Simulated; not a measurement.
# CuO2W, PBE with spin-orbit coupling: a self-consistent calculation at fixed positions

Program: an electronic-structure code (development build), plane waves with its own PAW datasets. The cell is a known structure type with other elements put in, at an estimated volume. It was generated, and needn't be a real material.

## Input

Lengths are in Å, energies in eV and positions fractional. Keys for the starting density, mixing and convergence are left out.

```yaml
crystal:
  lattice:
    - [3.0668623, 0.0, 0.0]
    - [-1.53343065, 2.65598057, 0.0]
    - [0.0, -1.77065004, 5.87916591]
  atoms:
    - { symbol: Cu, position: [0.0, 0.0, 0.0], spin: 1, spin_axis: [0.0, -0.28838, 0.95752] }
    - { symbol: O, position: [0.10792, 0.21584, 0.32376] }
    - { symbol: O, position: [0.89208, 0.78416, 0.67624] }
    - { symbol: W, position: [0.5, 0.0, 0.5], spin: 1, spin_axis: [0.0, -0.28838, 0.95752] }
kpoints:
  mp_grid: { grid: [7, 7, 3], shift: [0.0, 0.5, 0.0] }
magnetization:
  noncollinear: true
  spin_orbit: true
scf:
  occupations: { method: fermi_dirac, width: 0.0494 }
hamiltonian:
  pseudopotentials: { kind: paw_fr }
  xc: pbe
basis:
  ecutwfc: 420
```

## Result

- Free energy: -18167.7752 eV per cell, -4541.9438 eV per atom (its zero depends on the PAW datasets)
- Energy extrapolated to zero smearing: -18167.7681 eV per cell
- Valence electrons: 45
- k-points at the start of the run: 44
- Spin: spinor wavefunctions, with every site's spin moment under 0.01 μB

Electrons near each atom are the smooth valence density's integral over a sphere (radii in Å: Cu 1.40, O 0.95, W 1.40). The spheres may overlap, only waves up to 11 Å⁻¹ are summed, and the values aren't ionic charges.

| Atom | Electrons |
|---|---|
| Cu 1 | 18.72 |
| O 2 | 5.84 |
| O 3 | 5.84 |
| W 4 | 12.94 |

Long-wave Fourier components of the smooth valence density, as its integral over the cell times exp(-iG·r), in electrons:

| h k l | d, Å | Re | Im |
|---|---|---|---|
| 0 0 1 | 5.879 | 1.10 | 0.00 |
| 0 0 2 | 2.940 | 16.4 | 0.00 |
| 1 0 0 | 2.626 | 13.6 | 0.00 |
| 1 -1 0 | 2.626 | 13.6 | 0.00 |
| 0 1 -1 | 2.626 | 13.6 | 0.00 |
| 0 1 0 | 2.543 | 21.0 | 0.00 |
| 1 0 -1 | 2.543 | 21.0 | 0.00 |
| 1 -1 1 | 2.543 | 21.0 | 0.00 |
| 1 -1 -1 | 2.275 | 11.1 | 0.00 |
| 1 0 1 | 2.275 | 11.1 | 0.00 |
| 0 1 -2 | 2.275 | 11.1 | 0.00 |
| 0 1 1 | 2.122 | 1.19 | 0.00 |
| 1 0 -2 | 2.122 | 1.19 | 0.00 |
| 1 -1 2 | 2.122 | 1.19 | 0.00 |

This state isn't known to be the ground state.
